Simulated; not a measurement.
# Ca3F6, PBEsol: a self-consistent calculation at fixed positions

Program: an electronic-structure code (development build), plane waves with its own PAW datasets. The cell is a slab in vacuum. It was generated, and needn't be a real material.

## Input

Lengths are in Å, energies in eV and positions fractional. Keys for the starting density, mixing and convergence are left out.

```yaml
crystal:
  lattice:
    - [3.896666, 0.0, 0.0]
    - [1.933789, 3.362167, 0.0]
    - [0.0, 0.0, 22.826354]
  atoms:
    - { symbol: Ca, position: [0.294223, 0.301665, 0.123236] }
    - { symbol: Ca, position: [0.62134, 0.629325, 0.262085] }
    - { symbol: Ca, position: [0.956565, 0.970187, 0.39932] }
    - { symbol: F, position: [0.293448, 0.289997, 0.017782] }
    - { symbol: F, position: [0.630519, 0.62548, 0.156414] }
    - { symbol: F, position: [0.959436, 0.966991, 0.294889] }
    - { symbol: F, position: [0.959173, 0.963422, 0.086123] }
    - { symbol: F, position: [0.297272, 0.29531, 0.225575] }
    - { symbol: F, position: [0.636931, 0.621551, 0.365007] }
kpoints:
  mp_grid: { grid: [5, 5, 1], shift: [0.5, 0.5, 0.0] }
magnetization:
  spin_polarized: false
scf:
  occupations: { method: fermi_dirac }
  lower_state_search: "off"
hamiltonian:
  pseudopotentials: { kind: paw }
  xc: pbesol
basis:
  ecutwfc: 420
```

## Result

- Free energy: -10194.9352 eV per cell, -1132.7706 eV per atom (its zero depends on the PAW datasets)
- Energy extrapolated to zero smearing: -10194.8065 eV per cell
- Valence electrons: 72
- k-points at the start of the run: 13
- Spin: not polarised

Electrons near each atom are the smooth valence density's integral over a sphere (radii in Å: Ca 1.40, F 0.96). The spheres may overlap, only waves up to 11 Å⁻¹ are summed, and the values aren't ionic charges.

| Atom | Electrons |
|---|---|
| Ca 1 | 8.49 |
| Ca 2 | 8.50 |
| Ca 3 | 8.38 |
| F 4 | 6.39 |
| F 5 | 6.71 |
| F 6 | 6.71 |
| F 7 | 6.62 |
| F 8 | 6.71 |
| F 9 | 6.70 |

Long-wave Fourier components of the smooth valence density, as its integral over the cell times exp(-iG·r), in electrons:

| h k l | d, Å | Re | Im |
|---|---|---|---|
| 0 0 1 | 22.826 | 9.83 | -51.4 |
| 0 0 2 | 11.413 | -12.2 | -4.63 |
| 0 0 3 | 7.609 | 5.87 | -9.59 |
| 0 0 4 | 5.707 | -7.47 | -5.55 |
| 0 0 5 | 4.565 | 0.96 | -1.43 |
| 0 0 6 | 3.804 | -8.07 | 0.40 |
| 1 0 0 | 3.378 | -0.06 | 0.55 |
| 1 1 0 | 3.365 | 0.36 | -0.25 |
| 0 1 0 | 3.362 | -0.25 | -0.65 |
| 1 0 1 | 3.341 | 0.20 | -9.94 |
| 1 0 -1 | 3.341 | -7.73 | -13.6 |
| 1 1 1 | 3.329 | -14.4 | 4.77 |
| 1 1 -1 | 3.329 | -6.59 | 7.81 |
| 0 1 1 | 3.326 | -0.55 | -9.21 |

This state isn't known to be the ground state.
